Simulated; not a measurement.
# Nb6K2, r2SCAN: a self-consistent calculation at fixed positions

Program: an electronic-structure code (development build), plane waves with its own PAW datasets. The cell is a known structure type with other elements put in, then strained and with its atoms displaced. It was generated, and needn't be a real material.

## Input

Lengths are in Å, energies in eV and positions fractional. Keys for the starting density, mixing and convergence are left out.

```yaml
crystal:
  lattice:
    - [5.549521, -0.000111, -0.000326]
    - [-0.000111, 5.55007, -0.001319]
    - [-0.000326, -0.001319, 5.55001]
  atoms:
    - { symbol: Nb, position: [0.208578, 0.009835, 0.478132] }
    - { symbol: Nb, position: [0.504353, 0.730473, 0.01009] }
    - { symbol: Nb, position: [0.726275, 0.983056, 0.491781] }
    - { symbol: Nb, position: [0.516259, 0.257375, 0.001748] }
    - { symbol: Nb, position: [0.983367, 0.447289, 0.734135] }
    - { symbol: Nb, position: [0.994102, 0.466514, 0.244843] }
    - { symbol: K, position: [0.016299, 0.00147, 0.011355] }
    - { symbol: K, position: [0.523282, 0.482682, 0.499105] }
kpoints:
  mp_grid: { grid: [3, 3, 3], shift: [0.5, 0.5, 0.5] }
magnetization:
  spin_polarized: false
scf:
  occupations: { method: fermi_dirac }
  lower_state_search: "off"
hamiltonian:
  pseudopotentials: { kind: paw }
  xc: r2scan
basis:
  ecutwfc: 500
```

## Result

- Free energy: -30454.3213 eV per cell, -3806.7902 eV per atom (its zero depends on the PAW datasets)
- Energy extrapolated to zero smearing: -30454.1658 eV per cell
- Valence electrons: 96
- k-points at the start of the run: 14
- Spin: not polarised

Electrons near each atom are the smooth valence density's integral over a sphere (radii in Å: Nb 1.40, K 1.40). The spheres may overlap, only waves up to 11 Å⁻¹ are summed, and the values aren't ionic charges.

| Atom | Electrons |
|---|---|
| Nb 1 | 11.25 |
| Nb 2 | 11.22 |
| Nb 3 | 11.23 |
| Nb 4 | 11.25 |
| Nb 5 | 11.24 |
| Nb 6 | 11.25 |
| K 7 | 8.22 |
| K 8 | 8.22 |

Long-wave Fourier components of the smooth valence density, as its integral over the cell times exp(-iG·r), in electrons:

| h k l | d, Å | Re | Im |
|---|---|---|---|
| 0 1 0 | 5.550 | -1.05 | -6.16 |
| 0 0 1 | 5.550 | -0.67 | -3.41 |
| 1 0 0 | 5.550 | 1.20 | 3.44 |
| 0 1 -1 | 3.925 | -7.38 | 2.02 |
| 1 0 -1 | 3.925 | -5.42 | -0.63 |
| 1 -1 0 | 3.924 | -1.68 | 1.72 |
| 1 1 0 | 3.924 | -2.36 | -6.85 |
| 1 0 1 | 3.924 | -8.01 | -0.75 |
| 0 1 1 | 3.924 | -4.53 | -1.25 |
| 1 1 -1 | 3.205 | 2.37 | -0.07 |
| 1 -1 1 | 3.205 | -1.27 | -0.48 |
| 1 -1 -1 | 3.204 | -0.07 | 0.82 |
| 1 1 1 | 3.204 | 2.85 | -0.19 |
| 0 2 0 | 2.775 | 19.7 | 6.86 |

This state isn't known to be the ground state.
